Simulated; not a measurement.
# CPH3, PBE: a self-consistent calculation at fixed positions

Program: an electronic-structure code (development build), plane waves with its own PAW datasets. The system is an isolated atom, molecule or cluster in a periodic box.

## Input

Lengths are in Å, energies in eV and positions fractional. Keys for the starting density, mixing and convergence are left out.

```yaml
crystal:
  lattice:
    - [10.769393, 0.0, 0.0]
    - [0.0, 10.545736, 0.0]
    - [0.0, 0.0, 9.621266]
  atoms:
    - { symbol: C, position: [0.503427336, 0.57694634, 0.485675512], spin: 1.0 }
    - { symbol: P, position: [0.537794097, 0.422676539, 0.427792594], spin: 1.0 }
    - { symbol: H, position: [0.543836152, 0.612009884, 0.572207406] }
    - { symbol: H, position: [0.402684893, 0.602837016, 0.504953206] }
    - { symbol: H, position: [0.597315107, 0.387990116, 0.560243816] }
kpoints:
  mp_grid: { grid: [1, 1, 1], shift: [0.0, 0.0, 0.0] }
magnetization:
  spin_polarized: true
scf:
  occupations: { method: fermi_dirac }
hamiltonian:
  pseudopotentials: { kind: paw }
  xc: pbe
basis:
  ecutwfc: 420
```

## Result

- Free energy: -1051.8890 eV per cell, -210.3778 eV per atom (its zero depends on the PAW datasets)
- Energy extrapolated to zero smearing: -1051.8889 eV per cell
- Valence electrons: 12
- k-points at the start of the run: 1
- Spin: collinear, with every site's spin moment under 0.01 μB

Electrons near each atom are the smooth valence density's integral over a sphere (radii in Å: C 1.06, P 1.39, H 0.66). The spheres may overlap, only waves up to 11 Å⁻¹ are summed, and the values aren't ionic charges.

| Atom | Electrons |
|---|---|
| C 1 | 4.23 |
| P 2 | 4.76 |
| H 3 | 0.98 |
| H 4 | 0.80 |
| H 5 | 0.71 |

Long-wave Fourier components of the smooth valence density, as its integral over the cell times exp(-iG·r), in electrons:

| h k l | d, Å | Re | Im |
|---|---|---|---|
| 1 0 0 | 10.769 | -10.8 | 1.43 |
| 0 1 0 | 10.546 | -9.67 | 0.19 |
| 0 0 1 | 9.621 | -10.5 | -1.62 |
| 1 1 0 | 7.535 | 9.64 | -1.45 |
| 1 -1 0 | 7.535 | 7.86 | -0.81 |
| 1 0 1 | 7.175 | 9.63 | 0.34 |
| 1 0 -1 | 7.175 | 9.34 | -2.64 |
| 0 1 1 | 7.108 | 7.76 | 0.87 |
| 0 1 -1 | 7.108 | 9.22 | -1.82 |
| 1 1 1 | 5.932 | -7.93 | 0.13 |
| 1 1 -1 | 5.932 | -9.02 | 2.81 |
| 1 -1 1 | 5.932 | -7.74 | -0.78 |
| 1 -1 -1 | 5.932 | -6.09 | 1.47 |
| 2 0 0 | 5.385 | 7.94 | -2.21 |

This state isn't known to be the ground state.
